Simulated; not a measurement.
# Cd8Ti4, PBE: a self-consistent calculation at fixed positions

Program: an electronic-structure code (development build), plane waves with its own PAW datasets. The cell is a known structure type with other elements put in, at an estimated volume. It was generated, and needn't be a real material.

## Input

Lengths are in Å, energies in eV and positions fractional. Keys for the starting density, mixing and convergence are left out.

```yaml
crystal:
  lattice:
    - [-5.450406, 0.0, 0.0]
    - [2.725203, 0.0, 9.211586]
    - [2.725203, 4.875955, 0.0]
  atoms:
    - { symbol: Cd, position: [0.04615, 0.0923, 0.25] }
    - { symbol: Cd, position: [0.20385, 0.4077, 0.25] }
    - { symbol: Cd, position: [0.95385, 0.9077, 0.75] }
    - { symbol: Cd, position: [0.79615, 0.5923, 0.75] }
    - { symbol: Cd, position: [0.4571, 0.25, 0.9142] }
    - { symbol: Cd, position: [0.7929, 0.25, 0.5858] }
    - { symbol: Cd, position: [0.5429, 0.75, 0.0858] }
    - { symbol: Cd, position: [0.2071, 0.75, 0.4142] }
    - { symbol: Ti, position: [0.49898, 0.99796, 0.25] }
    - { symbol: Ti, position: [0.75102, 0.50204, 0.25] }
    - { symbol: Ti, position: [0.50102, 0.00204, 0.75] }
    - { symbol: Ti, position: [0.24898, 0.49796, 0.75] }
kpoints:
  mp_grid: { grid: [4, 2, 4], shift: [0.0, 0.5, 0.5] }
magnetization:
  spin_polarized: false
scf:
  occupations: { method: fermi_dirac }
  lower_state_search: "off"
hamiltonian:
  pseudopotentials: { kind: paw }
  xc: pbe
basis:
  ecutwfc: 420
```

## Result

- Free energy: -76030.6320 eV per cell, -6335.8860 eV per atom (its zero depends on the PAW datasets)
- Energy extrapolated to zero smearing: -76030.3949 eV per cell
- Valence electrons: 208
- k-points at the start of the run: 10
- Spin: not polarised

Electrons near each atom are the smooth valence density's integral over a sphere (radii in Å: Cd 1.40, Ti 1.40). The spheres may overlap, only waves up to 11 Å⁻¹ are summed, and the values aren't ionic charges.

| Atom | Electrons |
|---|---|
| Cd 1 | 18.82 |
| Cd 2 | 18.82 |
| Cd 3 | 18.82 |
| Cd 4 | 18.82 |
| Cd 5 | 18.86 |
| Cd 6 | 18.86 |
| Cd 7 | 18.86 |
| Cd 8 | 18.86 |
| Ti 9 | 10.90 |
| Ti 10 | 10.90 |
| Ti 11 | 10.90 |
| Ti 12 | 10.90 |

Long-wave Fourier components of the smooth valence density, as its integral over the cell times exp(-iG·r), in electrons:

| h k l | d, Å | Re | Im |
|---|---|---|---|
| 1 0 0 | 4.607 | -0.68 | 0.00 |
| 1 0 -1 | 4.607 | -0.68 | 0.00 |
| 1 -1 0 | 4.607 | -0.67 | 0.00 |
| 1 -1 -1 | 4.607 | 0.67 | 0.00 |
| 0 2 0 | 4.606 | -2.06 | 0.00 |
| 0 1 1 | 4.309 | -1.71 | 0.00 |
| 0 1 -1 | 4.309 | 1.71 | 0.00 |
| 1 1 0 | 3.761 | 0.28 | 0.00 |
| 1 1 -1 | 3.761 | -0.28 | 0.00 |
| 1 -2 0 | 3.761 | 0.28 | 0.00 |
| 1 -2 -1 | 3.761 | 0.28 | 0.00 |
| 1 2 0 | 2.913 | 34.0 | 0.00 |
| 1 2 -1 | 2.913 | 34.0 | 0.00 |
| 1 -3 0 | 2.913 | 34.0 | 0.00 |

This state isn't known to be the ground state.
